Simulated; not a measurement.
# Si4Co4Tb2, PBE: a self-consistent calculation at fixed positions

Program: an electronic-structure code (development build), plane waves with its own PAW datasets. The cell matches entry 1521866 of the Crystallography Open Database, at 0.987 times its volume per atom.

## Input

Lengths are in Å, energies in eV and positions fractional. Keys for the starting density, mixing and convergence are left out.

```yaml
crystal:
  lattice:
    - [0.0, 3.87848991, 0.0]
    - [1.93924496, -1.93924496, 4.86105397]
    - [-3.87848991, 0.0, 9.72210793]
  atoms:
    - { symbol: Si, position: [0.19, 0.38, 0.19] }
    - { symbol: Si, position: [0.69, 0.38, 0.69] }
    - { symbol: Si, position: [0.31, 0.62, 0.31] }
    - { symbol: Si, position: [0.81, 0.62, 0.81] }
    - { symbol: Co, position: [0.125, 0.25, 0.625], spin: 3.0 }
    - { symbol: Co, position: [0.625, 0.25, 0.125], spin: -3.0 }
    - { symbol: Co, position: [0.375, 0.75, 0.875], spin: 3.0 }
    - { symbol: Co, position: [0.875, 0.75, 0.375], spin: -3.0 }
    - { symbol: Tb, position: [0.0, 0.0, 0.0], spin: 6.0 }
    - { symbol: Tb, position: [0.5, 0.0, 0.5], spin: -6.0 }
kpoints:
  mp_grid: { grid: [5, 5, 3], shift: [0.0, 0.5, 0.0] }
magnetization:
  spin_polarized: true
scf:
  occupations: { method: fermi_dirac }
hamiltonian:
  pseudopotentials: { kind: paw }
  xc: pbe
basis:
  ecutwfc: 420
```

## Result

- Free energy: -42943.3353 eV per cell, -4294.3335 eV per atom (its zero depends on the PAW datasets)
- Energy extrapolated to zero smearing: -42943.0986 eV per cell
- Valence electrons: 122
- k-points at the start of the run: 24
- Spin: collinear
- Total spin moment of the cell: about 0.0 μB

Electrons near each atom are the smooth valence density's integral over a sphere (radii in Å: Si 1.40, Co 1.39, Tb 1.40). The spheres may overlap, only waves up to 11 Å⁻¹ are summed, and the values aren't ionic charges. The spin moments are the program's own, from other spheres that don't overlap.

| Atom | Electrons | Spin moment, μB |
|---|---|---|
| Si 1 | 3.87 | 0.00 |
| Si 2 | 3.87 | 0.00 |
| Si 3 | 3.87 | 0.00 |
| Si 4 | 3.87 | 0.00 |
| Co 5 | 17.06 | -0.05 |
| Co 6 | 17.06 | 0.05 |
| Co 7 | 17.06 | 0.05 |
| Co 8 | 17.06 | -0.05 |
| Tb 9 | 16.85 | 5.95 |
| Tb 10 | 16.85 | -5.94 |

Long-wave Fourier components of the smooth valence density, as its integral over the cell times exp(-iG·r), in electrons:

| h k l | d, Å | Re | Im |
|---|---|---|---|
| 0 1 2 | 4.861 | -29.1 | 0.00 |
| 0 1 0 | 3.602 | 21.3 | 0.00 |
| 0 0 2 | 3.602 | 21.3 | 0.00 |
| 1 0 1 | 3.602 | 21.3 | 0.00 |
| 1 -1 -1 | 3.602 | 21.3 | 0.00 |
| 1 0 -1 | 2.743 | -23.5 | 0.00 |
| 1 -1 1 | 2.743 | -23.5 | 0.00 |
| 0 2 2 | 2.487 | 20.8 | 0.00 |
| 1 1 3 | 2.487 | 20.8 | 0.00 |
| 1 -2 -3 | 2.487 | 20.8 | 0.00 |
| 0 1 4 | 2.487 | 20.8 | 0.00 |
| 0 2 4 | 2.430 | 61.3 | 0.00 |
| 1 1 1 | 2.389 | 62.6 | 0.00 |
| 1 -2 -1 | 2.389 | 62.6 | 0.00 |

This state isn't known to be the ground state. An open f shell has many self-consistent states, and a run often ends in a higher one.
